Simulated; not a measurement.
# Gd8, PBE: a self-consistent calculation at fixed positions

Program: an electronic-structure code (development build), plane waves with its own PAW datasets. The cell is disordered. It was generated, and needn't be a real material.

## Input

Lengths are in Å, energies in eV and positions fractional. Keys for the starting density, mixing and convergence are left out.

```yaml
crystal:
  lattice:
    - [6.871267, 1.242813, 1.866739]
    - [0.512469, 7.181594, -1.522547]
    - [0.214789, -1.399818, 6.387517]
  atoms:
    - { symbol: Gd, position: [0.512978, 0.86995, 0.711945] }
    - { symbol: Gd, position: [0.574495, 0.49858, 0.884953] }
    - { symbol: Gd, position: [0.739452, 0.274959, 0.262304] }
    - { symbol: Gd, position: [0.919445, 0.019041, 0.594852] }
    - { symbol: Gd, position: [0.363352, 0.058011, 0.317219] }
    - { symbol: Gd, position: [0.096009, 0.806782, 0.998121] }
    - { symbol: Gd, position: [0.265268, 0.555754, 0.399606] }
    - { symbol: Gd, position: [0.142531, 0.319101, 0.918961] }
kpoints:
  mp_grid: { grid: [3, 3, 3], shift: [0.5, 0.0, 0.0] }
magnetization:
  spin_polarized: false
scf:
  occupations: { method: fermi_dirac }
  lower_state_search: "off"
hamiltonian:
  pseudopotentials: { kind: paw }
  xc: pbe
basis:
  ecutwfc: 420
```

## Result

- Free energy: -74599.6491 eV per cell, -9324.9561 eV per atom (its zero depends on the PAW datasets)
- Energy extrapolated to zero smearing: -74596.4185 eV per cell
- Valence electrons: 144
- k-points at the start of the run: 14
- Spin: not polarised

Electrons near each atom are the smooth valence density's integral over a sphere (radii in Å: Gd 1.40). The spheres may overlap, only waves up to 11 Å⁻¹ are summed, and the values aren't ionic charges.

| Atom | Electrons |
|---|---|
| Gd 1 | 15.88 |
| Gd 2 | 15.86 |
| Gd 3 | 15.87 |
| Gd 4 | 15.91 |
| Gd 5 | 15.88 |
| Gd 6 | 15.91 |
| Gd 7 | 15.90 |
| Gd 8 | 15.90 |

Long-wave Fourier components of the smooth valence density, as its integral over the cell times exp(-iG·r), in electrons:

| h k l | d, Å | Re | Im |
|---|---|---|---|
| 1 0 0 | 6.641 | -6.02 | -17.2 |
| 0 1 0 | 6.368 | 6.97 | -5.78 |
| 0 1 -1 | 5.770 | -0.79 | -3.14 |
| 0 0 1 | 5.579 | 3.97 | 2.93 |
| 1 1 0 | 5.565 | 22.2 | -1.00 |
| 1 0 1 | 5.304 | 0.23 | -4.86 |
| 1 -1 1 | 4.542 | -13.9 | 6.88 |
| 1 1 -1 | 4.191 | -11.4 | -1.74 |
| 1 -1 0 | 4.004 | -3.70 | 8.21 |
| 1 1 1 | 3.729 | 10.4 | -14.3 |
| 1 0 -1 | 3.675 | 13.4 | -3.14 |
| 0 2 -1 | 3.598 | -3.67 | 17.1 |
| 0 1 1 | 3.460 | -31.2 | 2.66 |
| 2 0 1 | 3.444 | 28.5 | -4.11 |

This state isn't known to be the ground state.
